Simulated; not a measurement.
# CY2, PBE: a self-consistent calculation at fixed positions

Program: an electronic-structure code (development build), plane waves with its own PAW datasets. The cell is strained, with displaced atoms. It was generated, and needn't be a real material.

## Input

Lengths are in Å, energies in eV and positions fractional. Keys for the starting density, mixing and convergence are left out.

```yaml
crystal:
  lattice:
    - [1.84428, 3.064885, 0.04681]
    - [-1.84518, 3.065405, -0.008497]
    - [0.091662, -2.006889, 5.971926]
  atoms:
    - { symbol: C, position: [0.050207, 0.95765, 0.997091] }
    - { symbol: "Y", position: [0.327541, 0.306721, 0.76226] }
    - { symbol: "Y", position: [0.601936, 0.764219, 0.217358] }
kpoints:
  mp_grid: { grid: [6, 6, 3], shift: [0.0, 0.5, 0.5] }
magnetization:
  spin_polarized: false
scf:
  occupations: { method: fermi_dirac }
  lower_state_search: "off"
hamiltonian:
  pseudopotentials: { kind: paw }
  xc: pbe
basis:
  ecutwfc: 420
```

## Result

- Free energy: -7948.0748 eV per cell, -2649.3583 eV per atom (its zero depends on the PAW datasets)
- Energy extrapolated to zero smearing: -7948.0448 eV per cell
- Valence electrons: 26
- k-points at the start of the run: 54
- Spin: not polarised

Electrons near each atom are the smooth valence density's integral over a sphere (radii in Å: C 1.06, Y 1.40). The spheres may overlap, only waves up to 11 Å⁻¹ are summed, and the values aren't ionic charges.

| Atom | Electrons |
|---|---|
| C 1 | 3.79 |
| Y 2 | 8.97 |
| Y 3 | 9.16 |

Long-wave Fourier components of the smooth valence density, as its integral over the cell times exp(-iG·r), in electrons:

| h k l | d, Å | Re | Im |
|---|---|---|---|
| 0 0 1 | 5.982 | 6.13 | 0.21 |
| 1 0 0 | 3.129 | -4.48 | -2.39 |
| 0 1 0 | 3.103 | 1.07 | 1.08 |
| 1 1 -1 | 3.015 | 9.27 | -0.65 |
| 0 1 -1 | 3.000 | -7.64 | 3.63 |
| 0 0 2 | 2.991 | -7.41 | -1.17 |
| 1 0 -1 | 2.950 | -6.34 | -2.25 |
| 1 1 0 | 2.912 | -4.27 | -0.13 |
| 1 0 1 | 2.623 | 7.67 | 0.91 |
| 0 1 1 | 2.561 | 10.2 | -0.64 |
| 1 1 -2 | 2.516 | 9.21 | -1.09 |
| 0 1 -2 | 2.396 | 0.57 | 0.87 |
| 1 1 1 | 2.345 | -4.76 | -0.46 |
| 1 0 -2 | 2.334 | 4.71 | -0.38 |

This state isn't known to be the ground state.
